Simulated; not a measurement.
# ITaBi2O4, a composed functional: a self-consistent calculation at fixed positions

Program: an electronic-structure code (development build), plane waves with its own PAW datasets. The cell is a known structure type with other elements put in, then strained and with its atoms displaced. It was generated, and needn't be a real material.

## Input

Lengths are in Å, energies in eV and positions fractional. Keys for the starting density, mixing and convergence are left out.

```yaml
crystal:
  lattice:
    - [3.827921, 0.005565, -0.008195]
    - [0.005565, 3.872002, -0.026151]
    - [-0.020192, -0.064436, 9.405142]
  atoms:
    - { symbol: I, position: [0.980214, 0.006271, 0.495842] }
    - { symbol: Ta, position: [0.011635, 0.987145, 0.000724] }
    - { symbol: Bi, position: [0.502766, 0.495924, 0.743705] }
    - { symbol: Bi, position: [0.497753, 0.502237, 0.259399] }
    - { symbol: O, position: [0.503564, 0.017184, 0.858482] }
    - { symbol: O, position: [0.00715, 0.506457, 0.864191] }
    - { symbol: O, position: [0.497229, 0.004022, 0.142204] }
    - { symbol: O, position: [0.006299, 0.505494, 0.138576] }
kpoints:
  mp_grid: { grid: [5, 5, 2], shift: [0.5, 0.0, 0.5] }
magnetization:
  spin_polarized: false
scf:
  occupations: { method: fermi_dirac, width: 0.0331 }
  lower_state_search: "off"
hamiltonian:
  pseudopotentials: { kind: paw }
  xc: { exchange: { slater: 0.61, rpbe: 0.39 }, correlation: lda }
basis:
  ecutwfc: 420
```

## Result

- Free energy: -44019.6275 eV per cell, -5502.4534 eV per atom (its zero depends on the PAW datasets)
- Energy extrapolated to zero smearing: -44019.6129 eV per cell
- Valence electrons: 84
- k-points at the start of the run: 25
- Spin: not polarised

Electrons near each atom are the smooth valence density's integral over a sphere (radii in Å: I 1.40, Ta 1.40, Bi 1.40, O 0.95). The spheres may overlap, only waves up to 11 Å⁻¹ are summed, and the values aren't ionic charges.

| Atom | Electrons |
|---|---|
| I 1 | 15.16 |
| Ta 2 | 10.90 |
| Bi 3 | 12.83 |
| Bi 4 | 12.82 |
| O 5 | 5.69 |
| O 6 | 5.69 |
| O 7 | 5.68 |
| O 8 | 5.69 |

Long-wave Fourier components of the smooth valence density, as its integral over the cell times exp(-iG·r), in electrons:

| h k l | d, Å | Re | Im |
|---|---|---|---|
| 0 0 1 | 9.404 | 9.50 | -0.55 |
| 0 0 2 | 4.702 | -2.91 | 1.08 |
| 0 1 0 | 3.872 | 0.80 | -0.20 |
| 1 0 0 | 3.828 | 0.75 | 0.54 |
| 0 1 -1 | 3.597 | -3.80 | 1.25 |
| 0 1 1 | 3.563 | -2.50 | 0.59 |
| 1 0 -1 | 3.551 | -2.22 | -1.87 |
| 1 0 1 | 3.540 | -2.98 | -2.64 |
| 0 0 3 | 3.135 | -17.2 | -0.73 |
| 0 1 -2 | 3.009 | 31.5 | 0.15 |
| 1 0 -2 | 2.975 | 32.6 | 0.61 |
| 0 1 2 | 2.969 | 31.7 | 0.41 |
| 1 0 2 | 2.962 | 32.1 | 0.96 |
| 1 1 0 | 2.726 | 12.4 | 2.13 |

This state isn't known to be the ground state.
